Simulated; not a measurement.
# Cu2Sc2O4, LDA: a self-consistent calculation at fixed positions

Program: an electronic-structure code (development build), plane waves with its own PAW datasets. The cell is strained, with displaced atoms. It was generated, and needn't be a real material.

## Input

Lengths are in Å, energies in eV and positions fractional. Keys for the starting density, mixing and convergence are left out.

```yaml
crystal:
  lattice:
    - [3.282045, 0.083099, 0.026002]
    - [-1.569057, 2.78036, -0.011571]
    - [0.091677, 0.005824, 11.192563]
  atoms:
    - { symbol: Cu, position: [0.330257, 0.66353, 0.250674] }
    - { symbol: Cu, position: [0.66598, 0.321187, 0.749585] }
    - { symbol: Sc, position: [0.989334, 0.001062, 0.000521] }
    - { symbol: Sc, position: [0.998475, 0.992735, 0.498551] }
    - { symbol: O, position: [0.326106, 0.659167, 0.091296] }
    - { symbol: O, position: [0.662725, 0.325727, 0.58956] }
    - { symbol: O, position: [0.32863, 0.663543, 0.413488] }
    - { symbol: O, position: [0.65602, 0.327111, 0.915202] }
kpoints:
  mp_grid: { grid: [6, 6, 2], shift: [0.5, 0.5, 0.5] }
magnetization:
  spin_polarized: false
scf:
  occupations: { method: fermi_dirac }
  lower_state_search: "off"
hamiltonian:
  pseudopotentials: { kind: paw }
  xc: lda
basis:
  ecutwfc: 420
```

## Result

- Free energy: -19519.6733 eV per cell, -2439.9592 eV per atom (its zero depends on the PAW datasets)
- Energy extrapolated to zero smearing: -19519.6733 eV per cell
- Valence electrons: 84
- k-points at the start of the run: 36
- Spin: not polarised

Electrons near each atom are the smooth valence density's integral over a sphere (radii in Å: Cu 1.40, Sc 1.40, O 0.95). The spheres may overlap, only waves up to 11 Å⁻¹ are summed, and the values aren't ionic charges.

| Atom | Electrons |
|---|---|
| Cu 1 | 19.14 |
| Cu 2 | 19.05 |
| Sc 3 | 9.95 |
| Sc 4 | 9.97 |
| O 5 | 5.75 |
| O 6 | 5.74 |
| O 7 | 5.75 |
| O 8 | 5.73 |

Long-wave Fourier components of the smooth valence density, as its integral over the cell times exp(-iG·r), in electrons:

| h k l | d, Å | Re | Im |
|---|---|---|---|
| 0 0 1 | 11.191 | -0.13 | -0.24 |
| 0 0 2 | 5.596 | -6.81 | -0.16 |
| 0 0 3 | 3.731 | 0.33 | -0.24 |
| 1 0 0 | 2.899 | -10.8 | -0.07 |
| 0 1 0 | 2.819 | -10.1 | -0.74 |
| 1 0 1 | 2.816 | -32.4 | -0.28 |
| 0 0 4 | 2.798 | 30.0 | 0.66 |
| 1 0 -1 | 2.796 | 32.1 | 1.02 |
| 1 -1 0 | 2.774 | -11.7 | 0.73 |
| 0 1 1 | 2.734 | 32.0 | 0.95 |
| 0 1 -1 | 2.733 | -32.1 | -1.91 |
| 1 -1 1 | 2.701 | 31.1 | -0.43 |
| 1 -1 -1 | 2.684 | -30.5 | 1.27 |
| 1 0 2 | 2.589 | 20.9 | 0.53 |

This state isn't known to be the ground state.
